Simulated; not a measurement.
# Cu2Cr4O8, r2SCAN: a self-consistent calculation at fixed positions

Program: an electronic-structure code (development build), plane waves with its own PAW datasets. The cell is strained, with displaced atoms. It was generated, and needn't be a real material.

## Input

Lengths are in Å, energies in eV and positions fractional. Keys for the starting density, mixing and convergence are left out.

```yaml
crystal:
  lattice:
    - [-3.029072, 3.056444, 3.875969]
    - [3.04494, -3.066696, 3.896208]
    - [2.974461, 3.012084, -3.883913]
  atoms:
    - { symbol: Cu, position: [0.588076, 0.367171, 0.22175] }
    - { symbol: Cu, position: [0.387839, 0.637231, 0.7218] }
    - { symbol: Cr, position: [0.049194, 0.029624, 0.045897] }
    - { symbol: Cr, position: [0.981532, 0.480787, 0.006952] }
    - { symbol: Cr, position: [0.490223, 0.998808, 0.466019] }
    - { symbol: Cr, position: [0.964624, 0.981876, 0.453222] }
    - { symbol: O, position: [0.800172, 0.235618, 0.510674] }
    - { symbol: O, position: [0.262373, 0.242399, 0.471027] }
    - { symbol: O, position: [0.229639, 0.20971, 0.991915] }
    - { symbol: O, position: [0.27247, 0.798571, 0.066106] }
    - { symbol: O, position: [0.215135, 0.747995, 0.468927] }
    - { symbol: O, position: [0.764566, 0.225972, 0.996764] }
    - { symbol: O, position: [0.821628, 0.815183, 0.063639] }
    - { symbol: O, position: [0.712549, 0.772329, 0.495805] }
kpoints:
  mp_grid: { grid: [4, 4, 4], shift: [0.0, 0.0, 0.0] }
magnetization:
  spin_polarized: false
scf:
  occupations: { method: fermi_dirac, width: 0.0884 }
  lower_state_search: "off"
hamiltonian:
  pseudopotentials: { kind: paw }
  xc: r2scan
basis:
  ecutwfc: 500
```

## Result

- Free energy: -31338.4419 eV per cell, -2238.4601 eV per atom (its zero depends on the PAW datasets)
- Energy extrapolated to zero smearing: -31338.2588 eV per cell
- Valence electrons: 142
- k-points at the start of the run: 36
- Spin: not polarised

Electrons near each atom are the smooth valence density's integral over a sphere (radii in Å: Cu 1.40, Cr 1.40, O 0.95). The spheres may overlap, only waves up to 11 Å⁻¹ are summed, and the values aren't ionic charges.

| Atom | Electrons |
|---|---|
| Cu 1 | 19.44 |
| Cu 2 | 19.06 |
| Cr 3 | 15.57 |
| Cr 4 | 13.94 |
| Cr 5 | 14.59 |
| Cr 6 | 14.79 |
| O 7 | 5.76 |
| O 8 | 5.80 |
| O 9 | 5.95 |
| O 10 | 5.83 |
| O 11 | 5.77 |
| O 12 | 5.75 |
| O 13 | 5.92 |
| O 14 | 5.72 |

Long-wave Fourier components of the smooth valence density, as its integral over the cell times exp(-iG·r), in electrons:

| h k l | d, Å | Re | Im |
|---|---|---|---|
| 0 1 -1 | 4.789 | 1.47 | -0.94 |
| 1 0 0 | 4.777 | -1.01 | -3.10 |
| 0 1 0 | 4.768 | 7.94 | -2.28 |
| 1 0 -1 | 4.749 | 6.92 | 2.97 |
| 1 -1 0 | 4.312 | 3.13 | 1.40 |
| 0 0 1 | 4.235 | -0.49 | -14.7 |
| 1 1 -1 | 3.886 | -6.04 | -5.82 |
| 1 -1 1 | 3.034 | -29.1 | -14.7 |
| 1 -1 -1 | 3.009 | 29.5 | -3.24 |
| 0 2 -1 | 2.894 | -27.2 | 8.12 |
| 2 0 -1 | 2.880 | 25.7 | -1.01 |
| 1 1 0 | 2.865 | 27.6 | -2.54 |
| 1 1 -2 | 2.862 | -25.7 | 7.97 |
| 1 -2 1 | 2.578 | 36.5 | 1.12 |

This state isn't known to be the ground state.
